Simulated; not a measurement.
# Ge2P6, Hartree-Fock: a self-consistent calculation at fixed positions

Program: an electronic-structure code (development build), plane waves with its own PAW datasets. The cell is strained, with displaced atoms. It was generated, and needn't be a real material.

## Input

Lengths are in Å, energies in eV and positions fractional. Keys for the starting density, mixing and convergence are left out.

```yaml
crystal:
  lattice:
    - [3.569725, 1.996617, 3.316565]
    - [-3.593706, 2.091329, 3.283876]
    - [0.070032, -4.100175, 3.307738]
  atoms:
    - { symbol: Ge, position: [0.27478, 0.283086, 0.266863] }
    - { symbol: Ge, position: [0.727868, 0.741627, 0.730773] }
    - { symbol: P, position: [0.801503, 0.243106, 0.803072] }
    - { symbol: P, position: [0.788607, 0.792862, 0.251944] }
    - { symbol: P, position: [0.254061, 0.789309, 0.790944] }
    - { symbol: P, position: [0.195338, 0.74914, 0.198571] }
    - { symbol: P, position: [0.750523, 0.207308, 0.199406] }
    - { symbol: P, position: [0.200645, 0.194711, 0.73594] }
kpoints:
  mp_grid: { grid: [2, 2, 2], shift: [0, 0, 0] }
magnetization:
  spin_polarized: false
scf:
  occupations: { method: fermi_dirac, width: 0.0605 }
hamiltonian:
  pseudopotentials: { kind: paw }
  xc: hf
basis:
  ecutwfc: 420
```

## Result

The hybrid ran on the mesh above. Its free energy and density were then corrected to a 4×4×4 mesh, by adding the change that a PBE run showed between the two meshes.

- Free energy: -12963.5849 eV per cell, -1620.4481 eV per atom (its zero depends on the PAW datasets)
- Valence electrons: 58
- k-points at the start of the run: 8
- Spin: not polarised

Electrons near each atom are the smooth valence density's integral over a sphere (radii in Å: Ge 1.40, P 1.39). The spheres may overlap, only waves up to 11 Å⁻¹ are summed, and the values aren't ionic charges.

| Atom | Electrons |
|---|---|
| Ge 1 | 12.76 |
| Ge 2 | 12.72 |
| P 3 | 5.01 |
| P 4 | 4.86 |
| P 5 | 4.91 |
| P 6 | 4.92 |
| P 7 | 4.92 |
| P 8 | 4.94 |

Long-wave Fourier components of the smooth valence density, as its integral over the cell times exp(-iG·r), in electrons:

| h k l | d, Å | Re | Im |
|---|---|---|---|
| 0 1 0 | 5.270 | 0.98 | 0.34 |
| 0 0 1 | 5.226 | 1.21 | 0.04 |
| 1 0 0 | 5.220 | 0.63 | 0.11 |
| 1 0 1 | 3.902 | -15.1 | 0.44 |
| 1 1 0 | 3.852 | -15.0 | 1.59 |
| 0 1 1 | 3.837 | -15.5 | 1.70 |
| 0 1 -1 | 3.596 | 16.5 | -2.01 |
| 1 -1 0 | 3.581 | 16.5 | 1.59 |
| 1 0 -1 | 3.515 | 16.4 | -0.04 |
| 1 1 1 | 3.303 | 14.4 | -0.18 |
| 1 -1 1 | 2.992 | -4.93 | -0.15 |
| 1 1 -1 | 2.932 | -4.70 | 0.22 |
| 1 -1 -1 | 2.917 | -3.69 | 0.01 |
| 0 2 0 | 2.635 | -24.0 | 2.32 |

This state isn't known to be the ground state.
